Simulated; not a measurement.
# Pt2F6, HSE06: a self-consistent calculation at fixed positions

Program: an electronic-structure code (development build), plane waves with its own PAW datasets. The cell is a known structure type with other elements put in, then strained and with its atoms displaced. It was generated, and needn't be a real material.

## Input

Lengths are in Å, energies in eV and positions fractional. Keys for the starting density, mixing and convergence are left out.

```yaml
crystal:
  lattice:
    - [5.100029, 0.008103, -0.00152]
    - [-2.542998, 4.39987, 0.011455]
    - [-0.006118, -2.924247, 4.803312]
  atoms:
    - { symbol: Pt, position: [0.974102, 0.962464, 0.981507] }
    - { symbol: Pt, position: [0.512551, 0.021534, 0.527096] }
    - { symbol: F, position: [0.271148, 0.191518, 0.747886] }
    - { symbol: F, position: [0.52854, 0.825791, 0.747297] }
    - { symbol: F, position: [0.900034, 0.461245, 0.743868] }
    - { symbol: F, position: [0.725406, 0.826741, 0.271457] }
    - { symbol: F, position: [0.449243, 0.18815, 0.299477] }
    - { symbol: F, position: [0.159288, 0.575257, 0.291043] }
kpoints:
  mp_grid: { grid: [3, 3, 2], shift: [0, 0, 0] }
magnetization:
  spin_polarized: false
scf:
  occupations: { method: fermi_dirac, width: 0.0802 }
hamiltonian:
  pseudopotentials: { kind: paw }
  xc: hse06
basis:
  ecutwfc: 420
```

## Result

The hybrid ran on the mesh above. Its free energy and density were then corrected to a 4×5×4 mesh, by adding the change that a PBE run showed between the two meshes.

- Free energy: -29889.8030 eV per cell, -3736.2254 eV per atom (its zero depends on the PAW datasets)
- Valence electrons: 78
- k-points at the start of the run: 10
- Spin: not polarised

Electrons near each atom are the smooth valence density's integral over a sphere (radii in Å: Pt 1.40, F 0.96). The spheres may overlap, only waves up to 11 Å⁻¹ are summed, and the values aren't ionic charges.

| Atom | Electrons |
|---|---|
| Pt 1 | 16.44 |
| Pt 2 | 17.75 |
| F 3 | 6.69 |
| F 4 | 6.76 |
| F 5 | 6.80 |
| F 6 | 6.69 |
| F 7 | 6.74 |
| F 8 | 6.80 |

Long-wave Fourier components of the smooth valence density, as its integral over the cell times exp(-iG·r), in electrons:

| h k l | d, Å | Re | Im |
|---|---|---|---|
| 0 0 1 | 4.810 | -4.62 | 4.55 |
| 1 0 0 | 4.228 | -5.42 | 0.76 |
| 1 -1 0 | 4.219 | -2.82 | -0.49 |
| 0 1 -1 | 4.206 | -3.77 | 2.18 |
| 0 1 0 | 3.767 | 23.4 | 2.08 |
| 1 0 -1 | 3.766 | 25.6 | 1.37 |
| 1 -1 1 | 3.756 | 25.9 | -1.67 |
| 1 0 1 | 2.797 | 20.4 | 2.35 |
| 1 -1 -1 | 2.796 | 20.4 | 2.08 |
| 0 1 -2 | 2.784 | 20.2 | 1.14 |
| 2 -1 0 | 2.550 | 8.22 | 0.73 |
| 1 1 -1 | 2.548 | 1.16 | 2.66 |
| 1 -2 1 | 2.541 | 2.67 | -1.87 |
| 0 1 1 | 2.419 | 3.76 | 5.29 |

This state isn't known to be the ground state.
